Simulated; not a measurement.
# Li2PbSiS4, r2SCAN0: a self-consistent calculation at fixed positions

Program: an electronic-structure code (development build), plane waves with its own PAW datasets. The cell matches entry 2022291 of the Crystallography Open Database, at 0.988 times its volume per atom.

## Input

Lengths are in Å, energies in eV and positions fractional. Keys for the starting density, mixing and convergence are left out.

```yaml
crystal:
  lattice:
    - [-3.217557, 3.217557, 3.850681]
    - [3.217557, -3.217557, 3.850681]
    - [3.217557, 3.217557, -3.850681]
  atoms:
    - { symbol: Li, position: [0.75, 0.25, 0.5] }
    - { symbol: Li, position: [0.25, 0.75, 0.5] }
    - { symbol: Pb, position: [0.5, 0.5, 0.0] }
    - { symbol: Si, position: [0.0, 0.0, 0.0] }
    - { symbol: S, position: [0.34781, 0.34781, 0.38182] }
    - { symbol: S, position: [0.65219, 0.03401, 0.0] }
    - { symbol: S, position: [0.96599, 0.96599, 0.61818] }
    - { symbol: S, position: [0.03401, 0.65219, 0.0] }
kpoints:
  mp_grid: { grid: [2, 2, 3], shift: [0, 0, 0] }
magnetization:
  spin_polarized: false
scf:
  occupations: { method: fermi_dirac }
hamiltonian:
  pseudopotentials: { kind: paw }
  xc: r2scan0
basis:
  ecutwfc: 500
```

## Result

The hybrid ran on the mesh above. Its free energy and density were then corrected to a 4×4×4 mesh, by adding the change that an r2SCAN run showed between the two meshes.

- Free energy: -16598.6082 eV per cell, -2074.8260 eV per atom (its zero depends on the PAW datasets)
- Valence electrons: 48
- k-points at the start of the run: 6
- Spin: not polarised

Electrons near each atom are the smooth valence density's integral over a sphere (radii in Å: Li 1.40, Pb 1.40, Si 1.40, S 1.32). The spheres may overlap, only waves up to 11 Å⁻¹ are summed, and the values aren't ionic charges.

| Atom | Electrons |
|---|---|
| Li 1 | 2.84 |
| Li 2 | 2.84 |
| Pb 3 | 11.74 |
| Si 4 | 4.14 |
| S 5 | 5.49 |
| S 6 | 5.49 |
| S 7 | 5.49 |
| S 8 | 5.49 |

Long-wave Fourier components of the smooth valence density, as its integral over the cell times exp(-iG·r), in electrons:

| h k l | d, Å | Re | Im |
|---|---|---|---|
| 0 1 0 | 4.938 | -4.62 | 0.00 |
| 0 1 -1 | 4.938 | -4.62 | 0.00 |
| 1 0 0 | 4.938 | -4.62 | 0.00 |
| 1 0 -1 | 4.938 | -4.62 | 0.00 |
| 1 -1 0 | 4.550 | 10.0 | 0.00 |
| 0 0 1 | 4.550 | 10.0 | 0.00 |
| 1 1 -1 | 3.851 | 0.80 | 0.00 |
| 1 -1 -1 | 3.218 | 4.11 | 0.00 |
| 1 -1 1 | 3.218 | 4.11 | 0.00 |
| 0 2 -1 | 2.939 | 11.4 | -8.29 |
| 1 1 0 | 2.939 | 11.4 | 8.29 |
| 1 1 -2 | 2.939 | 11.4 | 8.29 |
| 2 0 -1 | 2.939 | 11.4 | -8.29 |
| 1 -2 0 | 2.696 | -7.29 | 4.67 |

This state isn't known to be the ground state.
